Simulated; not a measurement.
# Sr2V2O6, PBE +U: a self-consistent calculation at fixed positions

Program: an electronic-structure code (development build), plane waves with its own PAW datasets. The cell matches entry 1512118 of the Crystallography Open Database, at 0.983 times its volume per atom.

## Input

Lengths are in Å, energies in eV and positions fractional. Keys for the starting density, mixing and convergence are left out.

```yaml
crystal:
  lattice:
    - [3.82117881, 0.0, 0.0]
    - [0.0, 7.64235762, 0.0]
    - [0.0, 0.0, 3.82117881]
  atoms:
    - { symbol: Sr, position: [0.0, 0.0, 0.0] }
    - { symbol: Sr, position: [0.0, 0.5, 0.0] }
    - { symbol: V, position: [0.5, 0.25, 0.5], spin: 2.0 }
    - { symbol: V, position: [0.5, 0.75, 0.5], spin: 2.0 }
    - { symbol: O, position: [0.5, 0.0, 0.5] }
    - { symbol: O, position: [0.5, 0.5, 0.5] }
    - { symbol: O, position: [0.0, 0.25, 0.5] }
    - { symbol: O, position: [0.0, 0.75, 0.5] }
    - { symbol: O, position: [0.5, 0.25, 0.0] }
    - { symbol: O, position: [0.5, 0.75, 0.0] }
kpoints:
  mp_grid: { grid: [5, 3, 5], shift: [0.0, 0.0, 0.0] }
magnetization:
  spin_polarized: true
scf:
  occupations: { method: tetrahedron }
hamiltonian:
  pseudopotentials: { kind: paw }
  xc: pbe
  hubbard:
    projectors: all-electron-ortho-atomic
    sites: [{ species: V, l: d, u_eff: 1.44 }]
basis:
  ecutwfc: 420
```

## Result

- Free energy: -16327.3397 eV per cell, -1632.7340 eV per atom (its zero depends on the PAW datasets)
- Valence electrons: 82
- k-points at the start of the run: 12
- Spin: collinear
- Total spin moment of the cell: about 2.0 μB

Electrons near each atom are the smooth valence density's integral over a sphere (radii in Å: Sr 1.40, V 1.40, O 0.95). The spheres may overlap, only waves up to 11 Å⁻¹ are summed, and the values aren't ionic charges. The spin moments are the program's own, from other spheres that don't overlap.

| Atom | Electrons | Spin moment, μB |
|---|---|---|
| Sr 1 | 8.10 | 0.00 |
| Sr 2 | 8.10 | 0.00 |
| V 3 | 13.60 | 0.82 |
| V 4 | 13.60 | 0.82 |
| O 5 | 5.76 | -0.04 |
| O 6 | 5.76 | -0.04 |
| O 7 | 5.76 | -0.03 |
| O 8 | 5.76 | -0.03 |
| O 9 | 5.76 | -0.03 |
| O 10 | 5.76 | -0.03 |

Long-wave Fourier components of the smooth valence density, as its integral over the cell times exp(-iG·r), in electrons:

| h k l | d, Å | Re | Im |
|---|---|---|---|
| 0 0 1 | 3.821 | -17.2 | 0.00 |
| 0 2 0 | 3.821 | -17.2 | 0.00 |
| 1 0 0 | 3.821 | -17.2 | 0.00 |
| 0 2 1 | 2.702 | 14.9 | 0.00 |
| 0 2 -1 | 2.702 | 14.9 | 0.00 |
| 1 0 1 | 2.702 | 14.8 | 0.00 |
| 1 0 -1 | 2.702 | 14.8 | 0.00 |
| 1 2 0 | 2.702 | 14.9 | 0.00 |
| 1 -2 0 | 2.702 | 14.9 | 0.00 |
| 1 2 1 | 2.206 | 13.9 | 0.00 |
| 1 2 -1 | 2.206 | 13.9 | 0.00 |
| 1 -2 1 | 2.206 | 13.9 | 0.00 |
| 1 -2 -1 | 2.206 | 13.9 | 0.00 |
| 0 0 2 | 1.911 | 31.8 | 0.00 |

This state isn't known to be the ground state.
